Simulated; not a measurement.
# Bi4Sc2, PBE with spin-orbit coupling: a self-consistent calculation at fixed positions

Program: an electronic-structure code (development build), plane waves with its own PAW datasets. The cell is a known structure type with other elements put in, at an estimated volume. It was generated, and needn't be a real material.

## Input

Lengths are in Å, energies in eV and positions fractional. Keys for the starting density, mixing and convergence are left out.

```yaml
crystal:
  lattice:
    - [0.0, 4.475734, 4.475734]
    - [4.475734, 0.0, 4.475734]
    - [4.475734, 4.475734, 0.0]
  atoms:
    - { symbol: Bi, position: [0.625, 0.625, 0.625] }
    - { symbol: Bi, position: [0.125, 0.625, 0.625] }
    - { symbol: Bi, position: [0.625, 0.625, 0.125] }
    - { symbol: Bi, position: [0.625, 0.125, 0.625] }
    - { symbol: Sc, position: [0.0, 0.0, 0.0] }
    - { symbol: Sc, position: [0.25, 0.25, 0.25] }
kpoints:
  mp_grid: { grid: [4, 4, 4], shift: [0.0, 0.0, 0.0] }
magnetization:
  noncollinear: true
  spin_orbit: true
scf:
  occupations: { method: methfessel_paxton, width: 0.0376 }
hamiltonian:
  pseudopotentials: { kind: paw_fr }
  xc: pbe
basis:
  ecutwfc: 420
```

## Result

- Free energy: -54023.9989 eV per cell, -9003.9998 eV per atom (its zero depends on the PAW datasets)
- Energy extrapolated to zero smearing: -54023.9987 eV per cell
- Valence electrons: 82
- k-points at the start of the run: 8
- Spin: spinor wavefunctions, with every site's spin moment under 0.01 μB

Electrons near each atom are the smooth valence density's integral over a sphere (radii in Å: Bi 1.40, Sc 1.40). The spheres may overlap, only waves up to 11 Å⁻¹ are summed, and the values aren't ionic charges.

| Atom | Electrons |
|---|---|
| Bi 1 | 12.92 |
| Bi 2 | 12.92 |
| Bi 3 | 12.92 |
| Bi 4 | 12.92 |
| Sc 5 | 9.24 |
| Sc 6 | 9.24 |

Long-wave Fourier components of the smooth valence density, as its integral over the cell times exp(-iG·r), in electrons:

| h k l | d, Å | Re | Im |
|---|---|---|---|
| 0 0 1 | 5.168 | -7.93 | 7.93 |
| 0 1 0 | 5.168 | -7.93 | 7.93 |
| 1 0 0 | 5.168 | -7.93 | 7.93 |
| 1 1 1 | 5.168 | -7.93 | -7.93 |
| 0 1 -1 | 3.165 | 12.9 | 0.00 |
| 1 0 -1 | 3.165 | 12.9 | 0.00 |
| 1 1 2 | 3.165 | 12.9 | 0.00 |
| 1 2 1 | 3.165 | 12.9 | 0.00 |
| 1 -1 0 | 3.165 | 12.9 | 0.00 |
| 2 1 1 | 3.165 | 12.9 | 0.00 |
| 0 1 2 | 2.699 | 15.6 | 15.6 |
| 0 2 1 | 2.699 | 15.6 | 15.6 |
| 1 0 2 | 2.699 | 15.6 | 15.6 |
| 1 1 -1 | 2.699 | 15.6 | -15.6 |

A later search on this cell and these settings reached a state 13 meV per atom lower, so the state above isn't the ground state.
